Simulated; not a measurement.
# H4Te2O8Cs2, r2SCAN: a self-consistent calculation at fixed positions

Program: an electronic-structure code (development build), plane waves with its own PAW datasets. The cell is a known structure type with other elements put in, at an estimated volume. It was generated, and needn't be a real material.

## Input

Lengths are in Å, energies in eV and positions fractional. Keys for the starting density, mixing and convergence are left out.

```yaml
crystal:
  lattice:
    - [8.386332, 0.0, 0.0]
    - [0.0, 6.759133, 0.0]
    - [-1.577375, 0.0, 4.933647]
  atoms:
    - { symbol: H, position: [0.353342, 0.749308, 0.180926] }
    - { symbol: H, position: [0.646658, 0.249308, 0.819074] }
    - { symbol: Te, position: [0.23901, 0.763, 0.5288] }
    - { symbol: Te, position: [0.76099, 0.263, 0.4712] }
    - { symbol: H, position: [0.0, 0.5, 0.5] }
    - { symbol: H, position: [0.0, 0.0, 0.5] }
    - { symbol: O, position: [0.3237, 0.7556, 0.8463] }
    - { symbol: O, position: [0.6763, 0.2556, 0.1537] }
    - { symbol: O, position: [0.3942, 0.753, 0.3894] }
    - { symbol: O, position: [0.6058, 0.253, 0.6106] }
    - { symbol: Cs, position: [0.26471, 0.25, 0.03156] }
    - { symbol: Cs, position: [0.73529, 0.75, 0.96844] }
    - { symbol: O, position: [0.124, 0.942, 0.4007] }
    - { symbol: O, position: [0.876, 0.442, 0.5993] }
    - { symbol: O, position: [0.136, 0.546, 0.433] }
    - { symbol: O, position: [0.864, 0.046, 0.567] }
kpoints:
  mp_grid: { grid: [3, 3, 4], shift: [0.0, 0.0, 0.0] }
magnetization:
  spin_polarized: false
scf:
  occupations: { method: tetrahedron }
  lower_state_search: "off"
hamiltonian:
  pseudopotentials: { kind: paw }
  xc: r2scan
basis:
  ecutwfc: 500
```

## Result

- Free energy: -29955.3658 eV per cell, -1872.2104 eV per atom (its zero depends on the PAW datasets)
- Valence electrons: 102
- k-points at the start of the run: 14
- Spin: not polarised

Electrons near each atom are the smooth valence density's integral over a sphere (radii in Å: H 0.66, Te 1.40, O 0.95, Cs 1.40). The spheres may overlap, only waves up to 11 Å⁻¹ are summed, and the values aren't ionic charges.

| Atom | Electrons |
|---|---|
| H 1 | 0.89 |
| H 2 | 0.89 |
| Te 3 | 18.20 |
| Te 4 | 18.20 |
| H 5 | 0.60 |
| H 6 | 0.60 |
| O 7 | 6.08 |
| O 8 | 6.08 |
| O 9 | 6.10 |
| O 10 | 6.10 |
| Cs 11 | 6.68 |
| Cs 12 | 6.68 |
| O 13 | 6.14 |
| O 14 | 6.14 |
| O 15 | 5.94 |
| O 16 | 5.94 |

Long-wave Fourier components of the smooth valence density, as its integral over the cell times exp(-iG·r), in electrons:

| h k l | d, Å | Re | Im |
|---|---|---|---|
| 1 0 0 | 7.988 | 2.91 | 0.00 |
| 1 1 0 | 5.160 | 36.4 | -1.75 |
| 1 -1 0 | 5.160 | -36.4 | -1.75 |
| 0 0 1 | 4.934 | -35.1 | 0.00 |
| 1 0 -1 | 4.921 | -10.7 | 0.00 |
| 2 0 0 | 3.994 | -35.3 | 0.00 |
| 0 1 1 | 3.985 | -3.34 | -1.09 |
| 0 1 -1 | 3.985 | 3.34 | 1.09 |
| 1 1 -1 | 3.978 | -34.2 | 1.70 |
| 1 -1 -1 | 3.978 | 34.2 | 1.70 |
| 1 0 1 | 3.721 | -14.5 | 0.00 |
| 2 0 -1 | 3.705 | 15.8 | 0.00 |
| 2 1 0 | 3.438 | -7.95 | 0.38 |
| 2 -1 0 | 3.438 | 7.95 | 0.38 |

This state isn't known to be the ground state.
